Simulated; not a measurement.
# TaI, r2SCAN: a self-consistent calculation at fixed positions

Program: an electronic-structure code (development build), plane waves with its own PAW datasets. The cell is a known structure type with other elements put in, at an estimated volume. It was generated, and needn't be a real material.

## Input

Lengths are in Å, energies in eV and positions fractional. Keys for the starting density, mixing and convergence are left out.

```yaml
crystal:
  lattice:
    - [0.0, 3.085145, 3.085145]
    - [3.085145, 0.0, 3.085145]
    - [3.085145, 3.085145, 0.0]
  atoms:
    - { symbol: Ta, position: [0.0, 0.0, 0.0] }
    - { symbol: I, position: [0.5, 0.5, 0.5] }
kpoints:
  mp_grid: { grid: [5, 5, 5], shift: [0.0, 0.0, 0.0] }
magnetization:
  spin_polarized: false
scf:
  occupations: { method: fermi_dirac, width: 0.0777 }
  lower_state_search: "off"
hamiltonian:
  pseudopotentials: { kind: paw }
  xc: r2scan
basis:
  ecutwfc: 500
```

## Result

- Free energy: -17468.1999 eV per cell, -8734.0999 eV per atom (its zero depends on the PAW datasets)
- Energy extrapolated to zero smearing: -17468.1547 eV per cell
- Valence electrons: 30
- k-points at the start of the run: 10
- Spin: not polarised

Electrons near each atom are the smooth valence density's integral over a sphere (radii in Å: Ta 1.40, I 1.40). The spheres may overlap, only waves up to 11 Å⁻¹ are summed, and the values aren't ionic charges.

| Atom | Electrons |
|---|---|
| Ta 1 | 10.84 |
| I 2 | 15.06 |

Long-wave Fourier components of the smooth valence density, as its integral over the cell times exp(-iG·r), in electrons:

| h k l | d, Å | Re | Im |
|---|---|---|---|
| 0 0 1 | 3.562 | -3.69 | 0.00 |
| 0 1 0 | 3.562 | -3.69 | 0.00 |
| 1 0 0 | 3.562 | -3.69 | 0.00 |
| 1 1 1 | 3.562 | -3.69 | 0.00 |
| 0 1 1 | 3.085 | 16.9 | 0.00 |
| 1 0 1 | 3.085 | 16.9 | 0.00 |
| 1 1 0 | 3.085 | 16.9 | 0.00 |
| 0 1 -1 | 2.182 | 11.3 | 0.00 |
| 1 0 -1 | 2.182 | 11.3 | 0.00 |
| 1 1 2 | 2.182 | 11.3 | 0.00 |
| 1 -1 0 | 2.182 | 11.3 | 0.00 |
| 1 2 1 | 2.182 | 11.3 | 0.00 |
| 2 1 1 | 2.182 | 11.3 | 0.00 |
| 0 1 2 | 1.860 | -2.84 | 0.00 |

This state isn't known to be the ground state.
